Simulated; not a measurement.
# Cs6Ag3Au3Cl18, r2SCAN: a self-consistent calculation at fixed positions

Program: an electronic-structure code (development build), plane waves with its own PAW datasets. The cell is a slab in vacuum. It was generated, and needn't be a real material.

## Input

Lengths are in Å, energies in eV and positions fractional. Keys for the starting density, mixing and convergence are left out.

```yaml
crystal:
  lattice:
    - [7.512564, 0.0, 0.0]
    - [-3.493463, 6.495125, 0.0]
    - [0.0, 0.0, 29.426574]
  atoms:
    - { symbol: Cs, position: [0.701481, 0.299727, 0.025314] }
    - { symbol: Cs, position: [0.396651, 0.642883, 0.224987] }
    - { symbol: Cs, position: [0.148409, 0.061476, 0.428531] }
    - { symbol: Cs, position: [0.076174, 0.991587, 0.127641] }
    - { symbol: Cs, position: [0.767072, 0.351456, 0.32741] }
    - { symbol: Cs, position: [0.475356, 0.728552, 0.525922] }
    - { symbol: Ag, position: [0.398932, 0.64227, 0.078646] }
    - { symbol: Ag, position: [0.104065, 0.020295, 0.275247] }
    - { symbol: Ag, position: [0.828254, 0.393404, 0.475794] }
    - { symbol: Au, position: [0.730025, 0.317633, 0.174204] }
    - { symbol: Au, position: [0.44185, 0.688257, 0.379398] }
    - { symbol: Au, position: [0.172868, 0.073373, 0.575806] }
    - { symbol: Cl, position: [0.044676, 0.474529, 0.129736] }
    - { symbol: Cl, position: [0.773283, 0.843616, 0.326717] }
    - { symbol: Cl, position: [0.477501, 0.238168, 0.526657] }
    - { symbol: Cl, position: [0.194273, 0.281697, 0.025395] }
    - { symbol: Cl, position: [0.919849, 0.648933, 0.223223] }
    - { symbol: Cl, position: [0.640473, 0.044712, 0.425855] }
    - { symbol: Cl, position: [0.727154, 0.815885, 0.022441] }
    - { symbol: Cl, position: [0.431237, 0.176356, 0.222355] }
    - { symbol: Cl, position: [0.152393, 0.569188, 0.421042] }
    - { symbol: Cl, position: [0.593761, 0.994499, 0.131695] }
    - { symbol: Cl, position: [0.297712, 0.37999, 0.325089] }
    - { symbol: Cl, position: [0.979845, 0.739352, 0.533678] }
    - { symbol: Cl, position: [0.218793, 0.812539, 0.025807] }
    - { symbol: Cl, position: [0.909642, 0.168567, 0.222612] }
    - { symbol: Cl, position: [0.619928, 0.534681, 0.422585] }
    - { symbol: Cl, position: [0.579362, 0.486349, 0.129727] }
    - { symbol: Cl, position: [0.280686, 0.847277, 0.325409] }
    - { symbol: Cl, position: [0.978522, 0.216056, 0.528964] }
kpoints:
  mp_grid: { grid: [3, 3, 1], shift: [0.5, 0.0, 0.0] }
magnetization:
  spin_polarized: false
scf:
  occupations: { method: fermi_dirac }
  lower_state_search: "off"
hamiltonian:
  pseudopotentials: { kind: paw }
  xc: r2scan
basis:
  ecutwfc: 500
```

## Result

- Free energy: -115955.2041 eV per cell, -3865.1735 eV per atom (its zero depends on the PAW datasets)
- Energy extrapolated to zero smearing: -115955.0143 eV per cell
- Valence electrons: 294
- k-points at the start of the run: 5
- Spin: not polarised

Electrons near each atom are the smooth valence density's integral over a sphere (radii in Å: Cs 1.40, Ag 1.40, Au 1.40, Cl 1.28). The spheres may overlap, only waves up to 11 Å⁻¹ are summed, and the values aren't ionic charges.

| Atom | Electrons |
|---|---|
| Cs 1 | 6.67 |
| Cs 2 | 6.68 |
| Cs 3 | 6.67 |
| Cs 4 | 6.68 |
| Cs 5 | 6.68 |
| Cs 6 | 6.67 |
| Ag 7 | 17.73 |
| Ag 8 | 17.80 |
| Ag 9 | 17.80 |
| Au 10 | 17.76 |
| Au 11 | 17.73 |
| Au 12 | 17.65 |
| Cl 13 | 6.19 |
| Cl 14 | 6.16 |
| Cl 15 | 6.19 |
| Cl 16 | 6.07 |
| Cl 17 | 6.17 |
| Cl 18 | 6.17 |
| Cl 19 | 6.08 |
| Cl 20 | 6.22 |
| Cl 21 | 6.29 |
| Cl 22 | 6.20 |
| Cl 23 | 6.19 |
| Cl 24 | 6.18 |
| Cl 25 | 6.07 |
| Cl 26 | 6.19 |
| Cl 27 | 6.20 |
| Cl 28 | 6.22 |
| Cl 29 | 6.18 |
| Cl 30 | 6.19 |

Long-wave Fourier components of the smooth valence density, as the integral over the cell of the density times exp(-iG·r), in electrons:

| h k l | d, Å | Re | Im |
|---|---|---|---|
| 0 0 1 | 29.427 | -41.5 | -142 |
| 0 0 2 | 14.713 | 37.4 | -26.1 |
| 0 0 3 | 9.809 | -25.2 | -18.6 |
| 0 0 4 | 7.357 | 11.6 | -27.9 |
| 1 0 0 | 6.616 | -3.28 | -8.87 |
| 0 1 0 | 6.495 | -5.58 | -8.54 |
| 1 0 1 | 6.455 | -9.84 | 15.2 |
| 1 0 -1 | 6.455 | -20.9 | -3.71 |
| 1 -1 0 | 6.388 | 0.01 | -0.74 |
| 0 1 1 | 6.343 | -7.68 | 19.2 |
| 0 1 -1 | 6.343 | -11.2 | -1.93 |
| 1 -1 1 | 6.243 | 0.41 | 21.7 |
| 1 -1 -1 | 6.243 | -13.3 | 6.47 |
| 1 0 2 | 6.034 | -7.73 | -6.71 |

This state isn't known to be the ground state.
